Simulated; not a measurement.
# Ga2Pr2Cs2Se6, r2SCAN: a self-consistent calculation at fixed positions

Program: an electronic-structure code (development build), plane waves with its own PAW datasets. The cell is a known structure type with other elements put in, then strained and with its atoms displaced. It was generated, and needn't be a real material.

## Input

Lengths are in Å, energies in eV and positions fractional. Keys for the starting density, mixing and convergence are left out.

```yaml
crystal:
  lattice:
    - [4.292399, 0.013919, -0.033005]
    - [2.12095, -8.067318, 0.082836]
    - [0.085537, 0.141924, -11.090333]
  atoms:
    - { symbol: Ga, position: [0.488661, 0.09503, 0.765008] }
    - { symbol: Ga, position: [0.537927, 0.912273, 0.254907] }
    - { symbol: Pr, position: [0.069119, 0.98222, 0.01602] }
    - { symbol: Pr, position: [0.025407, 0.004137, 0.484699] }
    - { symbol: Cs, position: [0.730568, 0.528974, 0.7408] }
    - { symbol: Cs, position: [0.281863, 0.49269, 0.252146] }
    - { symbol: Se, position: [0.351823, 0.258103, 0.932673] }
    - { symbol: Se, position: [0.661212, 0.765381, 0.455569] }
    - { symbol: Se, position: [0.614347, 0.733639, 0.042586] }
    - { symbol: Se, position: [0.416999, 0.230107, 0.569636] }
    - { symbol: Se, position: [0.050977, 0.878246, 0.749337] }
    - { symbol: Se, position: [0.972039, 0.117002, 0.255951] }
kpoints:
  mp_grid: { grid: [4, 3, 2], shift: [0.5, 0.5, 0.5] }
magnetization:
  spin_polarized: false
scf:
  occupations: { method: fermi_dirac }
  lower_state_search: standard
hamiltonian:
  pseudopotentials: { kind: paw }
  xc: r2scan
basis:
  ecutwfc: 500
```

## Result

- Free energy: -65732.0255 eV per cell, -5477.6688 eV per atom (its zero depends on the PAW datasets)
- Energy extrapolated to zero smearing: -65731.6616 eV per cell
- Valence electrons: 166
- k-points at the start of the run: 12
- Spin: not polarised

Electrons near each atom are the smooth valence density's integral over a sphere (radii in Å: Ga 1.40, Pr 1.40, Cs 1.40, Se 1.40). The spheres may overlap, only waves up to 11 Å⁻¹ are summed, and the values aren't ionic charges.

| Atom | Electrons |
|---|---|
| Ga 1 | 12.03 |
| Ga 2 | 11.94 |
| Pr 3 | 10.40 |
| Pr 4 | 10.43 |
| Cs 5 | 6.70 |
| Cs 6 | 6.69 |
| Se 7 | 15.11 |
| Se 8 | 15.12 |
| Se 9 | 15.07 |
| Se 10 | 15.12 |
| Se 11 | 15.02 |
| Se 12 | 15.19 |

Long-wave Fourier components of the smooth valence density, as its integral over the cell times exp(-iG·r), in electrons:

| h k l | d, Å | Re | Im |
|---|---|---|---|
| 0 0 1 | 11.087 | -0.28 | 2.15 |
| 0 1 0 | 8.072 | 51.1 | 1.91 |
| 0 1 -1 | 6.605 | -16.0 | 2.97 |
| 0 1 1 | 6.449 | 6.75 | -1.38 |
| 0 0 2 | 5.543 | -1.31 | 3.16 |
| 0 1 -2 | 4.624 | -11.0 | 2.59 |
| 0 1 2 | 4.517 | -8.32 | 8.32 |
| 1 0 0 | 4.154 | -17.6 | -1.95 |
| 1 1 0 | 4.142 | -17.4 | -1.18 |
| 0 2 0 | 4.036 | -15.6 | -2.26 |
| 1 0 1 | 3.917 | 10.5 | -13.3 |
| 1 1 1 | 3.890 | -23.0 | -9.28 |
| 1 1 -1 | 3.869 | 24.2 | -3.51 |
| 1 0 -1 | 3.863 | -13.4 | -3.18 |

This state isn't known to be the ground state.
